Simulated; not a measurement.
# S8Yb2P2, r2SCAN: a self-consistent calculation at fixed positions

Program: an electronic-structure code (development build), plane waves with its own PAW datasets. The cell is a known structure type with other elements put in, at an estimated volume. It was generated, and needn't be a real material.

## Input

Lengths are in Å, energies in eV and positions fractional. Keys for the starting density, mixing and convergence are left out.

```yaml
crystal:
  lattice:
    - [-4.085309, 4.085309, 3.58313]
    - [4.085309, -4.085309, 3.58313]
    - [4.085309, 4.085309, -3.58313]
  atoms:
    - { symbol: S, position: [0.7228, 0.7836, 0.9392] }
    - { symbol: S, position: [0.7836, 0.3444, 0.0608] }
    - { symbol: S, position: [0.3444, 0.7836, 0.5608] }
    - { symbol: S, position: [0.7836, 0.7228, 0.4392] }
    - { symbol: S, position: [0.2772, 0.2164, 0.0608] }
    - { symbol: S, position: [0.2164, 0.2772, 0.5608] }
    - { symbol: S, position: [0.6556, 0.2164, 0.4392] }
    - { symbol: S, position: [0.2164, 0.6556, 0.9392] }
    - { symbol: Yb, position: [0.875, 0.125, 0.75] }
    - { symbol: Yb, position: [0.125, 0.875, 0.25] }
    - { symbol: P, position: [0.625, 0.375, 0.25] }
    - { symbol: P, position: [0.375, 0.625, 0.75] }
kpoints:
  mp_grid: { grid: [4, 4, 3], shift: [0.0, 0.0, 0.5] }
magnetization:
  spin_polarized: false
scf:
  occupations: { method: cold, width: 0.1831 }
  lower_state_search: standard
hamiltonian:
  pseudopotentials: { kind: paw }
  xc: r2scan
basis:
  ecutwfc: 500
```

## Result

- Free energy: -36384.9005 eV per cell, -3032.0750 eV per atom (its zero depends on the PAW datasets)
- Energy extrapolated to zero smearing: -36384.9883 eV per cell
- Valence electrons: 106
- k-points at the start of the run: 17
- Spin: not polarised

Electrons near each atom are the smooth valence density's integral over a sphere (radii in Å: S 1.32, Yb 1.40, P 1.39). The spheres may overlap, only waves up to 11 Å⁻¹ are summed, and the values aren't ionic charges.

| Atom | Electrons |
|---|---|
| S 1 | 5.68 |
| S 2 | 5.68 |
| S 3 | 5.68 |
| S 4 | 5.68 |
| S 5 | 5.68 |
| S 6 | 5.68 |
| S 7 | 5.68 |
| S 8 | 5.68 |
| Yb 9 | 22.08 |
| Yb 10 | 22.08 |
| P 11 | 6.46 |
| P 12 | 6.46 |

Long-wave Fourier components of the smooth valence density, as its integral over the cell times exp(-iG·r), in electrons:

| h k l | d, Å | Re | Im |
|---|---|---|---|
| 0 1 0 | 5.388 | 21.4 | 0.00 |
| 0 1 -1 | 5.388 | -21.4 | 0.00 |
| 1 0 0 | 5.388 | 21.4 | 0.00 |
| 1 0 -1 | 5.388 | 21.4 | 0.00 |
| 1 -1 1 | 4.085 | -47.4 | 0.00 |
| 1 -1 -1 | 4.085 | 47.4 | 0.00 |
| 0 1 1 | 3.255 | 15.4 | 0.00 |
| 0 1 -2 | 3.255 | -15.4 | 0.00 |
| 1 0 1 | 3.255 | -15.4 | 0.00 |
| 1 0 -2 | 3.255 | -15.4 | 0.00 |
| 1 -2 0 | 3.255 | -15.4 | 0.00 |
| 1 -2 1 | 3.255 | -15.4 | 0.00 |
| 2 -1 0 | 3.255 | -15.4 | 0.00 |
| 2 -1 -1 | 3.255 | 15.4 | 0.00 |

This state isn't known to be the ground state.
